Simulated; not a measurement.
# ZnSb, a composed functional: a self-consistent calculation at fixed positions

Program: an electronic-structure code (development build), plane waves with its own PAW datasets. The cell is a known structure type with other elements put in, then strained and with its atoms displaced. It was generated, and needn't be a real material.

## Input

Lengths are in Å, energies in eV and positions fractional. Keys for the starting density, mixing and convergence are left out.

```yaml
crystal:
  lattice:
    - [-0.12034, 2.771156, 2.781342]
    - [2.627852, -0.164286, 2.825288]
    - [2.567454, 2.754703, -0.103887]
  atoms:
    - { symbol: Zn, position: [0.999128, 0.980894, 0.017956] }
    - { symbol: Sb, position: [0.256718, 0.285098, 0.209584] }
kpoints:
  mp_grid: { grid: [3, 3, 3], shift: [0, 0, 0] }
magnetization:
  spin_polarized: false
scf:
  occupations: { method: cold, width: 0.133 }
hamiltonian:
  pseudopotentials: { kind: paw }
  xc:
    exchange: hjs_pbesol
    correlation: pbesol
    exx: { coeff: 0.294, omega: 0.213 }
basis:
  ecutwfc: 420
```

## Result

The hybrid ran on the mesh above. Its free energy and density were then corrected to a 6×5×6 mesh, by adding the change that a PBEsol run showed between the two meshes.

- Free energy: -9729.9712 eV per cell, -4864.9856 eV per atom (its zero depends on the PAW datasets)
- Valence electrons: 27
- k-points at the start of the run: 14
- Spin: not polarised

Electrons near each atom are the smooth valence density's integral over a sphere (radii in Å: Zn 1.40, Sb 1.40). The spheres may overlap, only waves up to 11 Å⁻¹ are summed, and the values aren't ionic charges.

| Atom | Electrons |
|---|---|
| Zn 1 | 11.87 |
| Sb 2 | 13.42 |

Long-wave Fourier components of the smooth valence density, as its integral over the cell times exp(-iG·r), in electrons:

| h k l | d, Å | Re | Im |
|---|---|---|---|
| 0 1 0 | 3.311 | 6.73 | -8.27 |
| 1 0 0 | 3.252 | 8.42 | -9.41 |
| 0 0 1 | 3.213 | 11.1 | -10.1 |
| 1 1 1 | 3.063 | 8.62 | 9.11 |
| 1 1 0 | 2.852 | -0.06 | 3.23 |
| 1 0 1 | 2.837 | -0.14 | -2.68 |
| 0 1 1 | 2.653 | -0.11 | -0.22 |
| 0 1 -1 | 2.067 | 11.8 | -1.25 |
| 1 -1 0 | 2.006 | 12.1 | 0.30 |
| 1 0 -1 | 1.966 | 11.8 | -0.93 |
| 2 1 1 | 1.960 | 11.9 | -0.19 |
| 1 2 1 | 1.919 | 11.5 | -0.45 |
| 1 1 2 | 1.877 | 11.3 | 0.70 |
| 1 -1 1 | 1.756 | 7.56 | -5.74 |

This state isn't known to be the ground state.
